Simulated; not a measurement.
# As4Au2Gd2Te, r2SCAN: a self-consistent calculation at fixed positions

Program: an electronic-structure code (development build), plane waves with its own PAW datasets. The cell is a crystal's, with a point defect. It was generated, and needn't be a real material.

## Input

Lengths are in Å, energies in eV and positions fractional. Keys for the starting density, mixing and convergence are left out.

```yaml
crystal:
  lattice:
    - [4.171404, 0.081585, 0.05857]
    - [0.081585, 4.051087, 0.043875]
    - [0.148616, 0.111328, 10.568351]
  atoms:
    - { symbol: As, position: [0.254806, 0.242241, 0.653894] }
    - { symbol: As, position: [0.748512, 0.744552, 0.339688] }
    - { symbol: Au, position: [0.747118, 0.257148, 0.503181] }
    - { symbol: Au, position: [0.253212, 0.752695, 0.500132] }
    - { symbol: Gd, position: [0.251489, 0.250281, 0.235802] }
    - { symbol: Gd, position: [0.746878, 0.754892, 0.761427] }
    - { symbol: As, position: [0.747544, 0.249604, 0.998992] }
    - { symbol: As, position: [0.259341, 0.753731, 0.000718] }
    - { symbol: Te, position: [0.684499, 0.744265, 0.112034] }
kpoints:
  mp_grid: { grid: [4, 5, 2], shift: [0.0, 0.0, 0.5] }
magnetization:
  spin_polarized: false
scf:
  occupations: { method: fermi_dirac }
  lower_state_search: standard
hamiltonian:
  pseudopotentials: { kind: paw }
  xc: r2scan
basis:
  ecutwfc: 500
```

## Result

- Free energy: -71454.7286 eV per cell, -7939.4143 eV per atom (its zero depends on the PAW datasets)
- Energy extrapolated to zero smearing: -71454.6282 eV per cell
- Valence electrons: 150
- k-points at the start of the run: 20
- Spin: not polarised

Electrons near each atom are the smooth valence density's integral over a sphere (radii in Å: As 1.40, Au 1.40, Gd 1.40, Te 1.40). The spheres may overlap, only waves up to 11 Å⁻¹ are summed, and the values aren't ionic charges.

| Atom | Electrons |
|---|---|
| As 1 | 14.29 |
| As 2 | 14.44 |
| Au 3 | 18.04 |
| Au 4 | 18.04 |
| Gd 5 | 15.98 |
| Gd 6 | 15.82 |
| As 7 | 14.54 |
| As 8 | 14.63 |
| Te 9 | 15.03 |

Long-wave Fourier components of the smooth valence density, as its integral over the cell times exp(-iG·r), in electrons:

| h k l | d, Å | Re | Im |
|---|---|---|---|
| 0 0 1 | 10.563 | -9.16 | -9.68 |
| 0 0 2 | 5.282 | 21.1 | -14.5 |
| 1 0 0 | 4.168 | -7.02 | 10.7 |
| 0 1 0 | 4.048 | 0.04 | 11.5 |
| 1 0 1 | 3.914 | -3.10 | 10.7 |
| 1 0 -1 | 3.841 | -4.06 | 5.36 |
| 0 1 1 | 3.806 | 2.19 | 10.1 |
| 0 1 -1 | 3.754 | -1.65 | 7.09 |
| 0 0 3 | 3.521 | 6.38 | -7.02 |
| 1 0 2 | 3.316 | -15.4 | 4.86 |
| 0 1 2 | 3.245 | -13.9 | 0.42 |
| 1 0 -2 | 3.229 | 12.3 | -3.51 |
| 0 1 -2 | 3.182 | 12.8 | 1.14 |
| 1 1 0 | 2.962 | -6.09 | -5.76 |

This state isn't known to be the ground state.
